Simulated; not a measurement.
# Se2Bi4, a composed functional: a self-consistent calculation at fixed positions

Program: an electronic-structure code (development build), plane waves with its own PAW datasets. The cell is a known structure type with other elements put in, then strained and with its atoms displaced. It was generated, and needn't be a real material.

## Input

Lengths are in Å, energies in eV and positions fractional. Keys for the starting density, mixing and convergence are left out.

```yaml
crystal:
  lattice:
    - [-3.545288, 3.534616, 3.055224]
    - [3.529087, -3.536847, 3.038814]
    - [3.540256, 3.531814, -3.057845]
  atoms:
    - { symbol: Se, position: [0.258633, 0.238774, 0.001452] }
    - { symbol: Se, position: [0.795239, 0.788996, 0.985911] }
    - { symbol: Bi, position: [0.696766, 0.191578, 0.840807] }
    - { symbol: Bi, position: [0.112846, 0.314474, 0.451501] }
    - { symbol: Bi, position: [0.358385, 0.854062, 0.177092] }
    - { symbol: Bi, position: [0.870848, 0.669951, 0.477849] }
kpoints:
  mp_grid: { grid: [4, 4, 4], shift: [0.5, 0.5, 0.5] }
magnetization:
  spin_polarized: false
scf:
  occupations: { method: fermi_dirac }
  lower_state_search: "off"
hamiltonian:
  pseudopotentials: { kind: paw }
  xc:
    exchange: { pbe: { weight: 1.0, kappa: 0.923, mu: 0.1973 } }
    correlation: pbe
basis:
  ecutwfc: 420
```

## Result

- Free energy: -60360.3893 eV per cell, -10060.0649 eV per atom (its zero depends on the PAW datasets)
- Energy extrapolated to zero smearing: -60360.3306 eV per cell
- Valence electrons: 92
- k-points at the start of the run: 32
- Spin: not polarised

Electrons near each atom are the smooth valence density's integral over a sphere (radii in Å: Se 1.40, Bi 1.40). The spheres may overlap, only waves up to 11 Å⁻¹ are summed, and the values aren't ionic charges.

| Atom | Electrons |
|---|---|
| Se 1 | 15.01 |
| Se 2 | 15.04 |
| Bi 3 | 12.76 |
| Bi 4 | 12.79 |
| Bi 5 | 12.75 |
| Bi 6 | 12.78 |

Long-wave Fourier components of the smooth valence density, as its integral over the cell times exp(-iG·r), in electrons:

| h k l | d, Å | Re | Im |
|---|---|---|---|
| 1 -1 0 | 5.001 | 11.1 | -1.53 |
| 0 0 1 | 4.994 | 16.2 | -4.61 |
| 1 0 -1 | 4.628 | 1.18 | 0.25 |
| 0 1 -1 | 4.617 | 5.12 | -1.63 |
| 1 0 0 | 4.613 | 8.42 | 2.16 |
| 0 1 0 | 4.604 | 5.15 | -2.38 |
| 1 -1 -1 | 3.535 | 7.91 | -1.62 |
| 1 -1 1 | 3.533 | 10.7 | -1.12 |
| 1 1 -1 | 3.047 | 10.7 | 0.11 |
| 2 -1 -1 | 2.812 | -18.3 | 2.62 |
| 1 0 -2 | 2.811 | 26.9 | -5.32 |
| 2 -1 0 | 2.809 | 21.1 | -1.12 |
| 0 1 -2 | 2.808 | -17.2 | 2.85 |
| 1 -2 1 | 2.805 | 26.6 | 3.12 |

This state isn't known to be the ground state.
